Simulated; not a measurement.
# S8Ru4, r2SCAN +U: a self-consistent calculation at fixed positions

Program: an electronic-structure code (development build), plane waves with its own PAW datasets. The cell is a known structure type with other elements put in, at an estimated volume. It was generated, and needn't be a real material.

## Input

Lengths are in Å, energies in eV and positions fractional. Keys for the starting density, mixing and convergence are left out.

```yaml
crystal:
  lattice:
    - [6.32458898, 0.0, 0.0]
    - [-3.00847396, 5.44086997, 0.0]
    - [-0.20122629, -1.97290292, 6.01753117]
  atoms:
    - { symbol: S, position: [0.36, 0.4875, 0.2228] }
    - { symbol: S, position: [0.64, 0.5125, 0.7772] }
    - { symbol: Ru, position: [0.302, 0.3038, 0.4937] }
    - { symbol: Ru, position: [0.698, 0.6962, 0.5063] }
    - { symbol: S, position: [0.362, 0.983, 0.222] }
    - { symbol: S, position: [0.638, 0.017, 0.778] }
    - { symbol: S, position: [0.1221, 0.9893, 0.7089] }
    - { symbol: S, position: [0.8779, 0.0107, 0.2911] }
    - { symbol: S, position: [0.1221, 0.4893, 0.7089] }
    - { symbol: S, position: [0.8779, 0.5107, 0.2911] }
    - { symbol: Ru, position: [0.3027, 0.7474, 0.4943] }
    - { symbol: Ru, position: [0.6973, 0.2526, 0.5057] }
kpoints:
  mp_grid: { grid: [4, 4, 3], shift: [0.5, 0.5, 0.0] }
magnetization:
  spin_polarized: false
scf:
  occupations: { method: fermi_dirac }
  lower_state_search: "off"
hamiltonian:
  pseudopotentials: { kind: paw }
  xc: r2scan
  hubbard: { projectors: atomic, sites: [{ species: Ru, l: d, u_eff: 3.12 }] }
basis:
  ecutwfc: 500
```

## Result

- Free energy: -30803.2499 eV per cell, -2566.9375 eV per atom (its zero depends on the PAW datasets)
- Energy extrapolated to zero smearing: -30803.1356 eV per cell
- Valence electrons: 112
- k-points at the start of the run: 24
- Spin: not polarised

Electrons near each atom are the smooth valence density's integral over a sphere (radii in Å: S 1.32, Ru 1.40). The spheres may overlap, only waves up to 11 Å⁻¹ are summed, and the values aren't ionic charges.

| Atom | Electrons |
|---|---|
| S 1 | 5.59 |
| S 2 | 5.59 |
| Ru 3 | 15.80 |
| Ru 4 | 15.80 |
| S 5 | 5.35 |
| S 6 | 5.35 |
| S 7 | 5.28 |
| S 8 | 5.28 |
| S 9 | 5.52 |
| S 10 | 5.52 |
| Ru 11 | 15.73 |
| Ru 12 | 15.73 |

Eigenvalues of the Hubbard occupation matrices (for one spin):

- Ru 3 4d: 0.73 0.73 0.83 0.88 0.91
- Ru 4 4d: 0.73 0.73 0.83 0.88 0.91
- Ru 11 4d: 0.72 0.73 0.81 0.90 0.93
- Ru 12 4d: 0.72 0.73 0.81 0.90 0.93

Long-wave Fourier components of the smooth valence density, as its integral over the cell times exp(-iG·r), in electrons:

| h k l | d, Å | Re | Im |
|---|---|---|---|
| 0 0 1 | 6.018 | -57.2 | 0.00 |
| 1 0 0 | 5.440 | -16.0 | 0.00 |
| 1 -1 0 | 5.347 | 1.28 | 0.00 |
| 0 1 0 | 5.170 | -9.16 | 0.00 |
| 0 1 -1 | 4.714 | 8.84 | 0.00 |
| 1 0 -1 | 4.466 | 14.4 | 0.00 |
| 1 -1 1 | 4.309 | -1.03 | 0.00 |
| 1 -1 -1 | 3.744 | -1.86 | 0.00 |
| 1 0 1 | 3.709 | 8.03 | 0.00 |
| 0 1 1 | 3.429 | 7.78 | 0.00 |
| 2 -1 0 | 3.160 | 6.75 | 0.00 |
| 1 1 -1 | 3.105 | -3.46 | 0.00 |
| 1 1 0 | 3.051 | 3.29 | 0.00 |
| 0 1 -2 | 3.045 | -6.96 | 0.00 |

This state isn't known to be the ground state.
